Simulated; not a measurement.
# Fe2Al2Ge2, a composed functional: a self-consistent calculation at fixed positions

Program: an electronic-structure code (development build), plane waves with its own PAW datasets. The cell is a known structure type with other elements put in, at an estimated volume. It was generated, and needn't be a real material.

## Input

Lengths are in Å, energies in eV and positions fractional. Keys for the starting density, mixing and convergence are left out.

```yaml
crystal:
  lattice:
    - [3.87389, 0.0, 0.0]
    - [0.0, 3.87389, 0.0]
    - [0.0, 0.0, 5.8722]
  atoms:
    - { symbol: Fe, position: [0.0, 0.0, 0.0], spin: 4.0 }
    - { symbol: Fe, position: [0.5, 0.5, 0.0], spin: -4.0 }
    - { symbol: Al, position: [0.5, 0.0, 0.727] }
    - { symbol: Al, position: [0.0, 0.5, 0.273] }
    - { symbol: Ge, position: [0.5, 0.0, 0.28] }
    - { symbol: Ge, position: [0.0, 0.5, 0.72] }
kpoints:
  mp_grid: { grid: [5, 5, 3], shift: [0, 0, 0] }
magnetization:
  spin_polarized: true
scf:
  occupations: { method: fermi_dirac, width: 0.1297 }
hamiltonian:
  pseudopotentials: { kind: paw }
  xc:
    exchange: pbe
    correlation: pbe
    exx: { coeff: 0.133, omega: 0.211 }
basis:
  ecutwfc: 420
```

## Result

- Free energy: -18625.9833 eV per cell, -3104.3306 eV per atom (its zero depends on the PAW datasets)
- Energy extrapolated to zero smearing: -18625.9319 eV per cell
- Valence electrons: 66
- k-points at the start of the run: 12
- Spin: collinear
- Total spin moment of the cell: about 4.4 μB

Electrons near each atom are the smooth valence density's integral over a sphere (radii in Å: Fe 1.40, Al 1.40, Ge 1.40). The spheres may overlap, only waves up to 11 Å⁻¹ are summed, and the values aren't ionic charges. The spin moments are the program's own, from other spheres that don't overlap.

| Atom | Electrons | Spin moment, μB |
|---|---|---|
| Fe 1 | 16.02 | 2.51 |
| Fe 2 | 16.08 | 2.21 |
| Al 3 | 2.31 | -0.06 |
| Al 4 | 2.31 | -0.06 |
| Ge 5 | 13.25 | -0.04 |
| Ge 6 | 13.25 | -0.04 |

Long-wave Fourier components of the smooth valence density, as its integral over the cell times exp(-iG·r), in electrons:

| h k l | d, Å | Re | Im |
|---|---|---|---|
| 0 0 1 | 5.872 | 23.8 | 0.00 |
| 0 1 0 | 3.874 | -0.03 | 0.00 |
| 1 0 0 | 3.874 | -0.03 | 0.00 |
| 0 1 1 | 3.234 | -0.03 | -18.5 |
| 0 1 -1 | 3.234 | -0.03 | 18.5 |
| 1 0 1 | 3.234 | -0.03 | 18.5 |
| 1 0 -1 | 3.234 | -0.03 | -18.5 |
| 0 0 2 | 2.936 | 4.06 | 0.00 |
| 1 1 0 | 2.739 | 2.73 | 0.00 |
| 1 -1 0 | 2.739 | 2.73 | 0.00 |
| 1 1 1 | 2.482 | 23.5 | 0.00 |
| 1 1 -1 | 2.482 | 23.5 | 0.00 |
| 1 -1 1 | 2.482 | 23.5 | 0.00 |
| 1 -1 -1 | 2.482 | 23.5 | 0.00 |

This state isn't known to be the ground state.
